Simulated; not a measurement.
# Zn2CaSb2, r2SCAN: a self-consistent calculation at fixed positions

Program: an electronic-structure code (development build), plane waves with its own PAW datasets. The cell is strained, with displaced atoms. It was generated, and needn't be a real material.

## Input

Lengths are in Å, energies in eV and positions fractional. Keys for the starting density, mixing and convergence are left out.

```yaml
crystal:
  lattice:
    - [4.66382, 0.048065, 0.09871]
    - [-2.290284, 4.002359, 0.020625]
    - [0.165902, 0.135811, 7.377817]
  atoms:
    - { symbol: Zn, position: [0.30787, 0.680758, 0.615041] }
    - { symbol: Zn, position: [0.680897, 0.365132, 0.329961] }
    - { symbol: Ca, position: [0.950152, 0.975723, 0.9945] }
    - { symbol: Sb, position: [0.326798, 0.702887, 0.233303] }
    - { symbol: Sb, position: [0.65389, 0.349455, 0.750635] }
kpoints:
  mp_grid: { grid: [5, 5, 3], shift: [0.5, 0.0, 0.5] }
magnetization:
  spin_polarized: false
scf:
  occupations: { method: fermi_dirac }
  lower_state_search: "off"
hamiltonian:
  pseudopotentials: { kind: paw }
  xc: r2scan
basis:
  ecutwfc: 500
```

## Result

- Free energy: -21473.5813 eV per cell, -4294.7163 eV per atom (its zero depends on the PAW datasets)
- Energy extrapolated to zero smearing: -21473.5776 eV per cell
- Valence electrons: 64
- k-points at the start of the run: 38
- Spin: not polarised

Electrons near each atom are the smooth valence density's integral over a sphere (radii in Å: Zn 1.40, Ca 1.40, Sb 1.40). The spheres may overlap, only waves up to 11 Å⁻¹ are summed, and the values aren't ionic charges.

| Atom | Electrons |
|---|---|
| Zn 1 | 10.96 |
| Zn 2 | 11.00 |
| Ca 3 | 8.38 |
| Sb 4 | 13.22 |
| Sb 5 | 13.16 |

Long-wave Fourier components of the smooth valence density, as its integral over the cell times exp(-iG·r), in electrons:

| h k l | d, Å | Re | Im |
|---|---|---|---|
| 0 0 1 | 7.369 | -3.53 | -1.95 |
| 1 0 0 | 4.067 | -12.4 | 1.18 |
| 0 1 0 | 4.024 | -13.3 | 4.17 |
| 1 -1 0 | 3.999 | -15.3 | -3.46 |
| 0 0 2 | 3.685 | -17.9 | -3.03 |
| 1 0 1 | 3.647 | 5.25 | 3.88 |
| 0 1 1 | 3.585 | 18.1 | -0.99 |
| 1 -1 1 | 3.544 | 16.8 | 3.80 |
| 1 -1 -1 | 3.486 | 7.04 | -2.15 |
| 0 1 -1 | 3.481 | 5.32 | -0.94 |
| 1 0 -1 | 3.480 | 13.9 | 3.07 |
| 1 0 2 | 2.809 | -0.38 | -1.79 |
| 0 1 2 | 2.766 | 28.8 | 3.55 |
| 1 -1 2 | 2.736 | 27.6 | 11.9 |

This state isn't known to be the ground state.
